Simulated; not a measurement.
# Pd2Sb2, a composed functional: a self-consistent calculation at fixed positions

Program: an electronic-structure code (development build), plane waves with its own PAW datasets. The cell is a known structure type with other elements put in, at an estimated volume. It was generated, and needn't be a real material.

## Input

Lengths are in Å, energies in eV and positions fractional. Keys for the starting density, mixing and convergence are left out.

```yaml
crystal:
  lattice:
    - [2.067188, 3.58047, 0.0]
    - [-2.067188, 3.58047, 0.0]
    - [0.0, 0.0, 5.477798]
  atoms:
    - { symbol: Pd, position: [0.0, 0.0, 0.0], spin: 0.7 }
    - { symbol: Pd, position: [0.0, 0.0, 0.5], spin: 0.7 }
    - { symbol: Sb, position: [0.33333, 0.33334, 0.25] }
    - { symbol: Sb, position: [0.66666, 0.66667, 0.75] }
  symmetry: { detect: false, time_reversal: true }
kpoints:
  mp_grid: { grid: [3, 3, 2], shift: [0, 0, 0] }
magnetization:
  spin_polarized: true
scf:
  occupations: { method: fermi_dirac, width: 0.0727 }
hamiltonian:
  pseudopotentials: { kind: paw }
  xc: { exchange: pbesol, correlation: pbesol, exx: { coeff: 0.236 } }
basis:
  ecutwfc: 420
```

## Result

The hybrid ran on the mesh above. Its free energy and density were then corrected to a 5×5×4 mesh, by adding the change that a PBEsol run showed between the two meshes.

- Free energy: -26717.6297 eV per cell, -6679.4074 eV per atom (its zero depends on the PAW datasets)
- Valence electrons: 66
- k-points at the start of the run: 10
- Spin: collinear
- Total spin moment of the cell: about 0.1 μB

Electrons near each atom are the smooth valence density's integral over a sphere (radii in Å: Pd 1.40, Sb 1.40). The spheres may overlap, only waves up to 11 Å⁻¹ are summed, and the values aren't ionic charges. The spin moments are the program's own, from other spheres that don't overlap.

| Atom | Electrons | Spin moment, μB |
|---|---|---|
| Pd 1 | 17.51 | 0.03 |
| Pd 2 | 17.51 | 0.03 |
| Sb 3 | 13.08 | 0.01 |
| Sb 4 | 13.08 | 0.01 |

Long-wave Fourier components of the smooth valence density, as its integral over the cell times exp(-iG·r), in electrons:

| h k l | d, Å | Re | Im |
|---|---|---|---|
| 1 0 0 | 3.580 | 16.3 | 0.00 |
| 0 1 0 | 3.580 | 16.3 | 0.00 |
| 1 1 0 | 3.580 | 16.3 | 0.00 |
| 1 0 1 | 2.997 | -15.2 | 0.00 |
| 1 0 -1 | 2.997 | 15.2 | 0.00 |
| 0 1 1 | 2.997 | -15.3 | 0.00 |
| 0 1 -1 | 2.997 | 15.3 | 0.00 |
| 1 1 1 | 2.997 | 15.2 | 0.00 |
| 1 1 -1 | 2.997 | -15.2 | 0.00 |
| 0 0 2 | 2.739 | 5.30 | 0.00 |
| 0 1 2 | 2.175 | 23.1 | 0.00 |
| 0 1 -2 | 2.175 | 23.1 | 0.00 |
| 1 0 2 | 2.175 | 23.1 | 0.00 |
| 1 0 -2 | 2.175 | 23.1 | 0.00 |

This state isn't known to be the ground state.
